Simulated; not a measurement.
# Cu2C2O6, PBEsol +U: a self-consistent calculation at fixed positions

Program: an electronic-structure code (development build), plane waves with its own PAW datasets. The cell is strained, with displaced atoms. It was generated, and needn't be a real material.

## Input

Lengths are in Å, energies in eV and positions fractional. Keys for the starting density, mixing and convergence are left out.

```yaml
crystal:
  lattice:
    - [5.042845, 0.134353, 0.124809]
    - [-2.405069, 4.058923, -0.118951]
    - [0.056713, -2.820979, 5.062712]
  atoms:
    - { symbol: Cu, position: [0.999216, 0.990044, 0.988522], spin: 1.0 }
    - { symbol: Cu, position: [0.501187, 0.00694, 0.504165], spin: 1.0 }
    - { symbol: C, position: [0.249706, 0.506141, 0.759656] }
    - { symbol: C, position: [0.747873, 0.49653, 0.246544] }
    - { symbol: O, position: [0.518757, 0.484865, 0.738982] }
    - { symbol: O, position: [0.246796, 0.766552, 0.747878] }
    - { symbol: O, position: [0.988277, 0.235496, 0.751808] }
    - { symbol: O, position: [0.48013, 0.496781, 0.233615] }
    - { symbol: O, position: [0.766407, 0.237936, 0.261331] }
    - { symbol: O, position: [0.012886, 0.751698, 0.255281] }
kpoints:
  mp_grid: { grid: [4, 5, 4], shift: [0.5, 0.5, 0.0] }
magnetization:
  spin_polarized: true
scf:
  occupations: { method: fermi_dirac }
hamiltonian:
  pseudopotentials: { kind: paw }
  xc: pbesol
  hubbard:
    projectors: all-electron-ortho-atomic
    sites: [{ species: Cu, l: d, u_eff: 1.64 }]
    double_counting: amf
basis:
  ecutwfc: 420
```

## Result

- Free energy: -17030.1147 eV per cell, -1703.0115 eV per atom (its zero depends on the PAW datasets)
- Energy extrapolated to zero smearing: -17030.0638 eV per cell
- Valence electrons: 82
- k-points at the start of the run: 40
- Spin: collinear
- Total spin moment of the cell: about 1.9 μB

Electrons near each atom are the smooth valence density's integral over a sphere (radii in Å: Cu 1.40, C 1.06, O 0.95). The spheres may overlap, only waves up to 11 Å⁻¹ are summed, and the values aren't ionic charges. The spin moments are the program's own, from other spheres that don't overlap.

| Atom | Electrons | Spin moment, μB |
|---|---|---|
| Cu 1 | 18.15 | 0.61 |
| Cu 2 | 18.25 | 0.62 |
| C 3 | 5.55 | 0.00 |
| C 4 | 5.65 | 0.00 |
| O 5 | 5.75 | 0.09 |
| O 6 | 5.92 | 0.07 |
| O 7 | 5.87 | 0.06 |
| O 8 | 5.79 | 0.07 |
| O 9 | 5.86 | 0.10 |
| O 10 | 5.89 | 0.07 |

Long-wave Fourier components of the smooth valence density, as its integral over the cell times exp(-iG·r), in electrons:

| h k l | d, Å | Re | Im |
|---|---|---|---|
| 0 0 1 | 5.019 | -0.18 | 1.66 |
| 1 0 0 | 4.263 | 0.65 | 0.11 |
| 0 1 -1 | 4.005 | -0.69 | -0.34 |
| 1 -1 0 | 3.978 | -0.38 | -1.76 |
| 1 -1 1 | 3.757 | 20.2 | 1.01 |
| 1 0 -1 | 3.753 | 18.2 | -0.83 |
| 0 1 0 | 3.570 | 17.7 | -0.24 |
| 1 0 1 | 2.905 | 38.8 | -0.11 |
| 0 1 -2 | 2.821 | 38.3 | -1.97 |
| 1 -1 -1 | 2.722 | 37.2 | -0.81 |
| 1 -1 2 | 2.517 | 0.18 | -0.20 |
| 2 -1 0 | 2.516 | 19.7 | 0.28 |
| 0 0 2 | 2.509 | 0.09 | 0.81 |
| 1 1 -1 | 2.470 | 20.6 | -0.77 |

This state isn't known to be the ground state.
